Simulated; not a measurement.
# O8C2V4, a composed functional: a self-consistent calculation at fixed positions

Program: an electronic-structure code (development build), plane waves with its own PAW datasets. The cell is a known structure type with other elements put in, at an estimated volume. It was generated, and needn't be a real material.

## Input

Lengths are in Å, energies in eV and positions fractional. Keys for the starting density, mixing and convergence are left out.

```yaml
crystal:
  lattice:
    - [-2.948836, 2.948836, 3.798335]
    - [2.948836, -2.948836, 3.798335]
    - [2.948836, 2.948836, -3.798335]
  atoms:
    - { symbol: O, position: [0.148, 0.4, 0.308] }
    - { symbol: O, position: [0.6, 0.908, 0.748] }
    - { symbol: O, position: [0.092, 0.84, 0.692] }
    - { symbol: O, position: [0.16, 0.852, 0.252] }
    - { symbol: O, position: [0.602, 0.41, 0.752] }
    - { symbol: O, position: [0.15, 0.398, 0.808] }
    - { symbol: O, position: [0.658, 0.85, 0.248] }
    - { symbol: O, position: [0.59, 0.342, 0.192] }
    - { symbol: C, position: [0.0, 0.0, 0.0] }
    - { symbol: C, position: [0.75, 0.25, 0.5] }
    - { symbol: V, position: [0.375, 0.65, 0.775] }
    - { symbol: V, position: [0.35, 0.125, 0.725] }
    - { symbol: V, position: [0.875, 0.6, 0.225] }
    - { symbol: V, position: [0.4, 0.625, 0.275] }
kpoints:
  mp_grid: { grid: [4, 4, 4], shift: [0.5, 0.5, 0.5] }
magnetization:
  spin_polarized: false
scf:
  occupations: { method: fermi_dirac }
  lower_state_search: "off"
hamiltonian:
  pseudopotentials: { kind: paw }
  xc: { exchange: { rpw86: 0.81, b88: 0.19 }, correlation: pbe }
basis:
  ecutwfc: 420
```

## Result

- Free energy: -16804.8709 eV per cell, -1200.3479 eV per atom (its zero depends on the PAW datasets)
- Energy extrapolated to zero smearing: -16804.7106 eV per cell
- Valence electrons: 108
- k-points at the start of the run: 11
- Spin: not polarised

Electrons near each atom are the smooth valence density's integral over a sphere (radii in Å: O 0.95, C 1.06, V 1.40). The spheres may overlap, only waves up to 11 Å⁻¹ are summed, and the values aren't ionic charges.

| Atom | Electrons |
|---|---|
| O 1 | 5.74 |
| O 2 | 5.74 |
| O 3 | 5.74 |
| O 4 | 5.74 |
| O 5 | 5.74 |
| O 6 | 5.74 |
| O 7 | 5.74 |
| O 8 | 5.74 |
| C 9 | 3.14 |
| C 10 | 3.14 |
| V 11 | 13.30 |
| V 12 | 13.30 |
| V 13 | 13.30 |
| V 14 | 13.30 |

Long-wave Fourier components of the smooth valence density, as its integral over the cell times exp(-iG·r), in electrons:

| h k l | d, Å | Re | Im |
|---|---|---|---|
| 0 1 0 | 4.659 | -13.9 | 13.9 |
| 0 1 -1 | 4.659 | -13.9 | -13.9 |
| 1 0 0 | 4.659 | -13.9 | -13.9 |
| 1 0 -1 | 4.659 | -13.9 | 13.9 |
| 1 -1 1 | 2.949 | 3.50 | 0.00 |
| 1 -1 -1 | 2.949 | 3.50 | 0.00 |
| 1 1 0 | 2.808 | 3.46 | 0.97 |
| 0 2 -1 | 2.808 | 3.46 | -0.97 |
| 1 1 -2 | 2.808 | 3.46 | 0.97 |
| 2 0 -1 | 2.808 | 3.46 | -0.97 |
| 1 -2 1 | 2.492 | 7.08 | 11.7 |
| 0 1 1 | 2.492 | 7.08 | 11.7 |
| 0 1 -2 | 2.492 | 11.7 | -7.08 |
| 1 0 1 | 2.492 | 11.7 | -7.08 |

This state isn't known to be the ground state.
